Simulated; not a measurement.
# Br2N2Hf2, r2SCAN: a self-consistent calculation at fixed positions

Program: an electronic-structure code (development build), plane waves with its own PAW datasets. The cell is strained, with displaced atoms. It was generated, and needn't be a real material.

## Input

Lengths are in Å, energies in eV and positions fractional. Keys for the starting density, mixing and convergence are left out.

```yaml
crystal:
  lattice:
    - [4.096365, 0.006313, 0.002776]
    - [0.005461, 3.568515, -0.017139]
    - [0.00583, -0.041605, 8.739994]
  atoms:
    - { symbol: Br, position: [0.205397, 0.207979, 0.330825] }
    - { symbol: Br, position: [0.771177, 0.759962, 0.666871] }
    - { symbol: "N", position: [0.245716, 0.229627, 0.950389] }
    - { symbol: "N", position: [0.712077, 0.778413, 0.033741] }
    - { symbol: Hf, position: [0.197168, 0.769364, 0.103687] }
    - { symbol: Hf, position: [0.778198, 0.264637, 0.896279] }
kpoints:
  mp_grid: { grid: [5, 5, 2], shift: [0.0, 0.0, 0.0] }
magnetization:
  spin_polarized: false
scf:
  occupations: { method: fermi_dirac, width: 0.0257 }
  lower_state_search: "off"
hamiltonian:
  pseudopotentials: { kind: paw }
  xc: r2scan
basis:
  ecutwfc: 500
```

## Result

- Free energy: -37832.1044 eV per cell, -6305.3507 eV per atom (its zero depends on the PAW datasets)
- Energy extrapolated to zero smearing: -37832.1044 eV per cell
- Valence electrons: 76
- k-points at the start of the run: 26
- Spin: not polarised

Electrons near each atom are the smooth valence density's integral over a sphere (radii in Å: Br 1.40, N 1.02, Hf 1.40). The spheres may overlap, only waves up to 11 Å⁻¹ are summed, and the values aren't ionic charges.

| Atom | Electrons |
|---|---|
| Br 1 | 6.20 |
| Br 2 | 6.19 |
| N 3 | 5.09 |
| N 4 | 5.08 |
| Hf 5 | 24.20 |
| Hf 6 | 24.33 |

Long-wave Fourier components of the smooth valence density, as its integral over the cell times exp(-iG·r), in electrons:

| h k l | d, Å | Re | Im |
|---|---|---|---|
| 0 0 1 | 8.740 | 42.0 | 0.47 |
| 0 0 2 | 4.370 | 13.8 | 0.67 |
| 1 0 0 | 4.096 | 11.2 | 0.83 |
| 1 0 1 | 3.711 | -21.1 | -1.53 |
| 1 0 -1 | 3.707 | 33.6 | 2.52 |
| 0 1 0 | 3.568 | 3.05 | 0.04 |
| 0 1 -1 | 3.315 | -17.2 | 2.91 |
| 0 1 1 | 3.293 | 19.2 | -3.08 |
| 1 0 2 | 2.991 | -23.0 | -1.27 |
| 1 0 -2 | 2.986 | 25.1 | 2.24 |
| 0 0 3 | 2.913 | -2.39 | 0.87 |
| 0 1 -2 | 2.777 | -38.4 | 3.30 |
| 0 1 2 | 2.751 | 39.2 | -2.65 |
| 1 1 0 | 2.695 | 20.7 | -2.39 |

This state isn't known to be the ground state.
